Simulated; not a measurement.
# As2Ag6O6, r2SCAN: a self-consistent calculation at fixed positions

Program: an electronic-structure code (development build), plane waves with its own PAW datasets. The cell is a known structure type with other elements put in, at an estimated volume. It was generated, and needn't be a real material.

## Input

Lengths are in Å, energies in eV and positions fractional. Keys for the starting density, mixing and convergence are left out.

```yaml
crystal:
  lattice:
    - [6.152277, 0.0, 0.0]
    - [-1.427865, 5.984288, 0.0]
    - [-1.427865, -1.808644, 5.704431]
  atoms:
    - { symbol: As, position: [0.0852, 0.0852, 0.0852] }
    - { symbol: As, position: [0.5852, 0.5852, 0.5852] }
    - { symbol: Ag, position: [0.633, 0.5, 0.0] }
    - { symbol: Ag, position: [0.0, 0.633, 0.5] }
    - { symbol: Ag, position: [0.5, 0.0, 0.633] }
    - { symbol: Ag, position: [0.0, 0.133, 0.5] }
    - { symbol: Ag, position: [0.133, 0.5, 0.0] }
    - { symbol: Ag, position: [0.5, 0.0, 0.133] }
    - { symbol: O, position: [0.806, 0.194, 0.0] }
    - { symbol: O, position: [0.0, 0.806, 0.194] }
    - { symbol: O, position: [0.194, 0.0, 0.806] }
    - { symbol: O, position: [0.694, 0.306, 0.5] }
    - { symbol: O, position: [0.306, 0.5, 0.694] }
    - { symbol: O, position: [0.5, 0.694, 0.306] }
kpoints:
  mp_grid: { grid: [3, 3, 3], shift: [0.0, 0.0, 0.0] }
magnetization:
  spin_polarized: false
scf:
  occupations: { method: fermi_dirac, width: 0.0271 }
  lower_state_search: "off"
hamiltonian:
  pseudopotentials: { kind: paw }
  xc: r2scan
basis:
  ecutwfc: 500
```

## Result

- Free energy: -58752.9224 eV per cell, -4196.6373 eV per atom (its zero depends on the PAW datasets)
- Energy extrapolated to zero smearing: -58752.9224 eV per cell
- Valence electrons: 180
- k-points at the start of the run: 6
- Spin: not polarised

Electrons near each atom are the smooth valence density's integral over a sphere (radii in Å: As 1.40, Ag 1.40, O 0.95). The spheres may overlap, only waves up to 11 Å⁻¹ are summed, and the values aren't ionic charges.

| Atom | Electrons |
|---|---|
| As 1 | 14.21 |
| As 2 | 14.21 |
| Ag 3 | 17.94 |
| Ag 4 | 17.94 |
| Ag 5 | 17.94 |
| Ag 6 | 17.94 |
| Ag 7 | 17.94 |
| Ag 8 | 17.94 |
| O 9 | 5.56 |
| O 10 | 5.56 |
| O 11 | 5.56 |
| O 12 | 5.56 |
| O 13 | 5.56 |
| O 14 | 5.56 |

Long-wave Fourier components of the smooth valence density, as the integral over the cell of the density times exp(-iG·r), in electrons:

| h k l | d, Å | Re | Im |
|---|---|---|---|
| 0 1 -1 | 4.829 | -7.97 | 0.00 |
| 1 0 -1 | 4.829 | -7.97 | 0.00 |
| 1 -1 0 | 4.829 | -7.97 | 0.00 |
| 0 1 1 | 3.535 | -1.35 | -19.2 |
| 1 0 1 | 3.535 | -1.35 | -19.2 |
| 1 1 0 | 3.535 | -1.35 | -19.2 |
| 0 1 -2 | 2.930 | -27.4 | 6.52 |
| 0 2 -1 | 2.930 | 27.4 | 6.52 |
| 1 0 -2 | 2.930 | 27.4 | -6.52 |
| 1 -2 0 | 2.930 | -27.4 | 6.52 |
| 2 -1 0 | 2.930 | 27.4 | 6.52 |
| 2 0 -1 | 2.930 | -27.4 | -6.52 |
| 0 0 2 | 2.852 | 50.7 | -41.1 |
| 0 2 0 | 2.852 | 50.7 | -41.1 |

This state isn't known to be the ground state.
